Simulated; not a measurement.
# TiTe, r2SCAN +U with spin-orbit coupling: a self-consistent calculation at fixed positions

Program: an electronic-structure code (development build), plane waves with its own PAW datasets. The cell is a known structure type with other elements put in, at an estimated volume. It was generated, and needn't be a real material.

## Input

Lengths are in Å, energies in eV and positions fractional. Keys for the starting density, mixing and convergence are left out.

```yaml
crystal:
  lattice:
    - [0.0, 2.97127887, 2.97127887]
    - [2.97127887, 0.0, 2.97127887]
    - [2.97127887, 2.97127887, 0.0]
  atoms:
    - { symbol: Ti, position: [0.0, 0.0, 0.0] }
    - { symbol: Te, position: [0.5, 0.5, 0.5] }
kpoints:
  mp_grid: { grid: [5, 5, 5], shift: [0.0, 0.0, 0.0] }
magnetization:
  noncollinear: true
  spin_orbit: true
scf:
  occupations: { method: fermi_dirac }
hamiltonian:
  pseudopotentials: { kind: paw_fr }
  xc: r2scan
  hubbard:
    projectors: all-electron-ortho-atomic
    sites: [{ species: Ti, l: d, u_eff: 5.92 }]
basis:
  ecutwfc: 500
```

## Result

- Free energy: -9484.6357 eV per cell, -4742.3179 eV per atom (its zero depends on the PAW datasets)
- Energy extrapolated to zero smearing: -9484.6357 eV per cell
- Valence electrons: 28
- k-points at the start of the run: 63 (the crystal's symmetry wasn't imposed)
- Spin: spinor wavefunctions, with every site's spin moment under 0.01 μB

Electrons near each atom are the smooth valence density's integral over a sphere (radii in Å: Ti 1.40, Te 1.40). The spheres may overlap, only waves up to 11 Å⁻¹ are summed, and the values aren't ionic charges.

| Atom | Electrons |
|---|---|
| Ti 1 | 10.47 |
| Te 2 | 14.36 |

Eigenvalues of the Hubbard occupation matrices (spin and orbital together):

- Ti 1 3d: 0.03 0.03 0.03 0.03 0.11 0.11 0.12 0.12 0.98 0.98

Long-wave Fourier components of the smooth valence density, as its integral over the cell times exp(-iG·r), in electrons:

| h k l | d, Å | Re | Im |
|---|---|---|---|
| 0 0 1 | 3.431 | -2.58 | 0.00 |
| 0 1 0 | 3.431 | -2.62 | 0.00 |
| 1 0 0 | 3.431 | -2.62 | 0.00 |
| 1 1 1 | 3.431 | -2.62 | 0.00 |
| 0 1 1 | 2.971 | 16.5 | 0.00 |
| 1 0 1 | 2.971 | 16.5 | 0.00 |
| 1 1 0 | 2.971 | 16.5 | 0.00 |
| 0 1 -1 | 2.101 | 11.6 | 0.00 |
| 1 0 -1 | 2.101 | 11.6 | 0.00 |
| 1 1 2 | 2.101 | 11.6 | 0.00 |
| 1 2 1 | 2.101 | 11.5 | 0.00 |
| 1 -1 0 | 2.101 | 11.5 | 0.00 |
| 2 1 1 | 2.101 | 11.5 | 0.00 |
| 0 1 2 | 1.792 | -0.80 | 0.00 |

A later search on this cell and these settings reached a lower state, so the state above isn't the ground state.
